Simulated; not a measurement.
# O6Tb2H6, PBE: a self-consistent calculation at fixed positions

Program: an electronic-structure code (development build), plane waves with its own PAW datasets. The cell matches entry 2106244 of the Crystallography Open Database, at 0.998 times its volume per atom.

## Input

Lengths are in Å, energies in eV and positions fractional. Keys for the starting density, mixing and convergence are left out.

```yaml
crystal:
  lattice:
    - [6.304055, 0.0, 0.0]
    - [-3.152028, 5.459474, 0.0]
    - [0.0, 0.0, 3.597749]
  atoms:
    - { symbol: O, position: [0.3946, 0.3117, 0.25] }
    - { symbol: O, position: [0.0829, 0.3946, 0.75] }
    - { symbol: O, position: [0.6883, 0.0829, 0.25] }
    - { symbol: O, position: [0.6054, 0.6883, 0.75] }
    - { symbol: O, position: [0.9171, 0.6054, 0.25] }
    - { symbol: O, position: [0.3117, 0.9171, 0.75] }
    - { symbol: Tb, position: [0.3333, 0.6667, 0.25] }
    - { symbol: Tb, position: [0.6666, 0.3333, 0.75] }
    - { symbol: H, position: [0.2754, 0.1426, 0.25] }
    - { symbol: H, position: [0.1328, 0.2754, 0.75] }
    - { symbol: H, position: [0.8574, 0.1328, 0.25] }
    - { symbol: H, position: [0.7246, 0.8574, 0.75] }
    - { symbol: H, position: [0.8672, 0.7246, 0.25] }
    - { symbol: H, position: [0.1426, 0.8672, 0.75] }
kpoints:
  mp_grid: { grid: [4, 4, 5], shift: [0.0, 0.0, 0.0] }
magnetization:
  spin_polarized: false
scf:
  occupations: { method: fermi_dirac }
  lower_state_search: "off"
hamiltonian:
  pseudopotentials: { kind: paw }
  xc: pbe
basis:
  ecutwfc: 420
```

## Result

- Free energy: -23386.9572 eV per cell, -1670.4969 eV per atom (its zero depends on the PAW datasets)
- Energy extrapolated to zero smearing: -23386.1551 eV per cell
- Valence electrons: 80
- k-points at the start of the run: 30
- Spin: not polarised

Electrons near each atom are the smooth valence density's integral over a sphere (radii in Å: O 0.95, Tb 1.40, H 0.66). The spheres may overlap, only waves up to 11 Å⁻¹ are summed, and the values aren't ionic charges.

| Atom | Electrons |
|---|---|
| O 1 | 5.87 |
| O 2 | 5.87 |
| O 3 | 5.87 |
| O 4 | 5.87 |
| O 5 | 5.87 |
| O 6 | 5.87 |
| Tb 7 | 16.76 |
| Tb 8 | 16.76 |
| H 9 | 1.11 |
| H 10 | 1.11 |
| H 11 | 1.11 |
| H 12 | 1.11 |
| H 13 | 1.11 |
| H 14 | 1.11 |

Long-wave Fourier components of the smooth valence density, as its integral over the cell times exp(-iG·r), in electrons:

| h k l | d, Å | Re | Im |
|---|---|---|---|
| 0 1 0 | 5.460 | -17.5 | 0.00 |
| 1 -1 0 | 5.460 | -17.5 | 0.00 |
| 1 0 0 | 5.460 | -17.5 | 0.00 |
| 1 -2 0 | 3.152 | 12.6 | 0.01 |
| 1 1 0 | 3.152 | 12.6 | 0.01 |
| 2 -1 0 | 3.152 | 12.6 | 0.02 |
| 0 1 1 | 3.004 | 12.2 | 0.00 |
| 0 1 -1 | 3.004 | -12.2 | 0.00 |
| 1 -1 1 | 3.004 | 12.2 | 0.01 |
| 1 -1 -1 | 3.004 | -12.2 | -0.01 |
| 1 0 1 | 3.004 | -12.2 | -0.01 |
| 1 0 -1 | 3.004 | 12.2 | 0.01 |
| 0 2 0 | 2.730 | -11.9 | 0.00 |
| 2 -2 0 | 2.730 | -11.9 | -0.01 |

This state isn't known to be the ground state.
